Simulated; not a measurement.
# GeI2, PBE: a self-consistent calculation at fixed positions

Program: an electronic-structure code (development build), plane waves with its own PAW datasets. The cell is strained, with displaced atoms. It was generated, and needn't be a real material.

## Input

Lengths are in Å, energies in eV and positions fractional. Keys for the starting density, mixing and convergence are left out.

```yaml
crystal:
  lattice:
    - [2.018531, 3.502174, 0.001223]
    - [-2.019067, 3.502483, -0.002281]
    - [0.00576, -0.001004, 6.651062]
  atoms:
    - { symbol: Ge, position: [0.9924, 0.991778, 0.97212] }
    - { symbol: I, position: [0.296414, 0.336778, 0.255675] }
    - { symbol: I, position: [0.727683, 0.602634, 0.700492] }
kpoints:
  mp_grid: { grid: [5, 5, 3], shift: [0.0, 0.0, 0.0] }
magnetization:
  spin_polarized: false
scf:
  occupations: { method: fermi_dirac }
  lower_state_search: "off"
hamiltonian:
  pseudopotentials: { kind: paw }
  xc: pbe
basis:
  ecutwfc: 420
```

## Result

- Free energy: -19321.4484 eV per cell, -6440.4828 eV per atom (its zero depends on the PAW datasets)
- Energy extrapolated to zero smearing: -19321.4483 eV per cell
- Valence electrons: 48
- k-points at the start of the run: 38
- Spin: not polarised

Electrons near each atom are the smooth valence density's integral over a sphere (radii in Å: Ge 1.40, I 1.40). The spheres may overlap, only waves up to 11 Å⁻¹ are summed, and the values aren't ionic charges.

| Atom | Electrons |
|---|---|
| Ge 1 | 12.51 |
| I 2 | 15.07 |
| I 3 | 15.09 |

Long-wave Fourier components of the smooth valence density, as its integral over the cell times exp(-iG·r), in electrons:

| h k l | d, Å | Re | Im |
|---|---|---|---|
| 0 0 1 | 6.651 | 7.32 | 1.47 |
| 1 1 0 | 3.502 | -2.83 | -0.48 |
| 0 1 0 | 3.498 | -4.67 | -2.34 |
| 1 0 0 | 3.498 | 5.47 | 0.84 |
| 0 0 2 | 3.325 | -10.4 | -2.16 |
| 1 1 -1 | 3.099 | -4.89 | -0.40 |
| 1 1 1 | 3.099 | 27.5 | 7.32 |
| 0 1 -1 | 3.098 | 27.2 | -0.25 |
| 1 0 1 | 3.098 | -9.66 | 0.96 |
| 1 0 -1 | 3.094 | 29.9 | -5.64 |
| 0 1 1 | 3.094 | -2.62 | -1.93 |
| 0 1 -2 | 2.412 | 14.2 | -3.00 |
| 1 1 -2 | 2.412 | 21.3 | -4.21 |
| 1 0 2 | 2.412 | 16.2 | 4.95 |

This state isn't known to be the ground state.
